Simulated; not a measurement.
# Be4Se6, PBE: a self-consistent calculation at fixed positions

Program: an electronic-structure code (development build), plane waves with its own PAW datasets. The cell is a known structure type with other elements put in, then strained and with its atoms displaced. It was generated, and needn't be a real material.

## Input

Lengths are in Å, energies in eV and positions fractional. Keys for the starting density, mixing and convergence are left out.

```yaml
crystal:
  lattice:
    - [3.293114, 4.553217, -0.009144]
    - [3.290983, -4.551675, 0.00404]
    - [0.005183, 0.009686, -6.666787]
  atoms:
    - { symbol: Be, position: [0.093074, 0.894222, 0.053777] }
    - { symbol: Be, position: [0.903312, 0.091276, 0.552113] }
    - { symbol: Se, position: [0.789391, 0.222647, 0.992685] }
    - { symbol: Se, position: [0.208204, 0.777282, 0.50955] }
    - { symbol: Se, position: [0.074589, 0.392062, 0.180653] }
    - { symbol: Se, position: [0.914117, 0.586815, 0.660214] }
    - { symbol: Se, position: [0.595051, 0.917593, 0.167524] }
    - { symbol: Se, position: [0.407021, 0.07113, 0.667869] }
    - { symbol: Be, position: [0.581304, 0.424541, 0.335216] }
    - { symbol: Be, position: [0.427165, 0.581227, 0.826427] }
kpoints:
  mp_grid: { grid: [4, 4, 3], shift: [0.5, 0.0, 0.0] }
magnetization:
  spin_polarized: false
scf:
  occupations: { method: fermi_dirac }
  lower_state_search: "off"
hamiltonian:
  pseudopotentials: { kind: paw }
  xc: pbe
basis:
  ecutwfc: 420
```

## Result

- Free energy: -33170.5682 eV per cell, -3317.0568 eV per atom (its zero depends on the PAW datasets)
- Energy extrapolated to zero smearing: -33170.5013 eV per cell
- Valence electrons: 104
- k-points at the start of the run: 24
- Spin: not polarised

Electrons near each atom are the smooth valence density's integral over a sphere (radii in Å: Be 1.31, Se 1.40). The spheres may overlap, only waves up to 11 Å⁻¹ are summed, and the values aren't ionic charges.

| Atom | Electrons |
|---|---|
| Be 1 | 1.11 |
| Be 2 | 1.14 |
| Se 3 | 15.77 |
| Se 4 | 16.15 |
| Se 5 | 15.37 |
| Se 6 | 15.56 |
| Se 7 | 15.27 |
| Se 8 | 15.46 |
| Be 9 | 1.15 |
| Be 10 | 1.15 |

Long-wave Fourier components of the smooth valence density, as its integral over the cell times exp(-iG·r), in electrons:

| h k l | d, Å | Re | Im |
|---|---|---|---|
| 0 0 1 | 6.667 | -1.66 | 0.67 |
| 1 0 0 | 5.336 | 8.07 | 1.14 |
| 0 1 0 | 5.334 | 6.47 | -0.51 |
| 1 -1 0 | 4.552 | -46.4 | 0.70 |
| 1 0 1 | 4.172 | 0.98 | 23.5 |
| 0 1 -1 | 4.166 | 4.61 | -25.2 |
| 0 1 1 | 4.164 | -1.68 | -24.4 |
| 1 0 -1 | 4.160 | -3.34 | 25.3 |
| 1 -1 1 | 3.765 | 37.7 | 28.4 |
| 1 -1 -1 | 3.755 | -35.2 | 32.8 |
| 0 0 2 | 3.333 | -1.02 | -39.2 |
| 1 1 0 | 3.292 | -20.6 | -2.80 |
| 1 1 1 | 2.954 | 1.19 | 0.00 |
| 1 1 -1 | 2.950 | 1.31 | -3.22 |

This state isn't known to be the ground state.
